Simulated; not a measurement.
# RbF3Co, r2SCAN: a self-consistent calculation at fixed positions

Program: an electronic-structure code (development build), plane waves with its own PAW datasets. The cell is a known structure type with other elements put in, then strained and with its atoms displaced. It was generated, and needn't be a real material.

## Input

Lengths are in Å, energies in eV and positions fractional. Keys for the starting density, mixing and convergence are left out.

```yaml
crystal:
  lattice:
    - [4.22113, -0.009432, 0.037328]
    - [-0.009432, 4.223601, 0.059727]
    - [0.037328, 0.059727, 4.165091]
  atoms:
    - { symbol: Rb, position: [0.014293, 0.997663, 0.994189] }
    - { symbol: F, position: [0.000417, 0.509957, 0.487614] }
    - { symbol: F, position: [0.511635, 0.004387, 0.496866] }
    - { symbol: F, position: [0.495166, 0.509751, 0.006128] }
    - { symbol: Co, position: [0.493233, 0.498852, 0.504573] }
kpoints:
  mp_grid: { grid: [4, 4, 4], shift: [0.5, 0.5, 0.0] }
magnetization:
  spin_polarized: false
scf:
  occupations: { method: fermi_dirac, width: 0.048 }
  lower_state_search: "off"
hamiltonian:
  pseudopotentials: { kind: paw }
  xc: r2scan
basis:
  ecutwfc: 500
```

## Result

- Free energy: -10841.1353 eV per cell, -2168.2271 eV per atom (its zero depends on the PAW datasets)
- Energy extrapolated to zero smearing: -10841.1217 eV per cell
- Valence electrons: 47
- k-points at the start of the run: 32
- Spin: not polarised

Electrons near each atom are the smooth valence density's integral over a sphere (radii in Å: Rb 1.40, F 0.96, Co 1.39). The spheres may overlap, only waves up to 11 Å⁻¹ are summed, and the values aren't ionic charges.

| Atom | Electrons |
|---|---|
| Rb 1 | 7.48 |
| F 2 | 6.70 |
| F 3 | 6.70 |
| F 4 | 6.70 |
| Co 5 | 16.22 |

Long-wave Fourier components of the smooth valence density, as its integral over the cell times exp(-iG·r), in electrons:

| h k l | d, Å | Re | Im |
|---|---|---|---|
| 0 1 0 | 4.222 | -14.5 | 0.59 |
| 1 0 0 | 4.221 | -14.6 | -0.88 |
| 0 0 1 | 4.163 | -14.5 | -0.24 |
| 0 1 1 | 3.008 | 11.1 | 0.63 |
| 1 -1 0 | 2.992 | 11.0 | 0.43 |
| 1 0 1 | 2.991 | 11.1 | -0.71 |
| 1 1 0 | 2.978 | 11.0 | 1.06 |
| 1 0 -1 | 2.938 | 10.9 | -0.07 |
| 0 1 -1 | 2.923 | 10.8 | -0.02 |
| 1 1 1 | 2.461 | 6.36 | -1.03 |
| 1 -1 -1 | 2.438 | 6.24 | -0.91 |
| 1 -1 1 | 2.421 | 6.16 | 0.52 |
| 1 1 -1 | 2.385 | 6.00 | -2.40 |
| 0 2 0 | 2.111 | 24.8 | -1.06 |

This state isn't known to be the ground state.
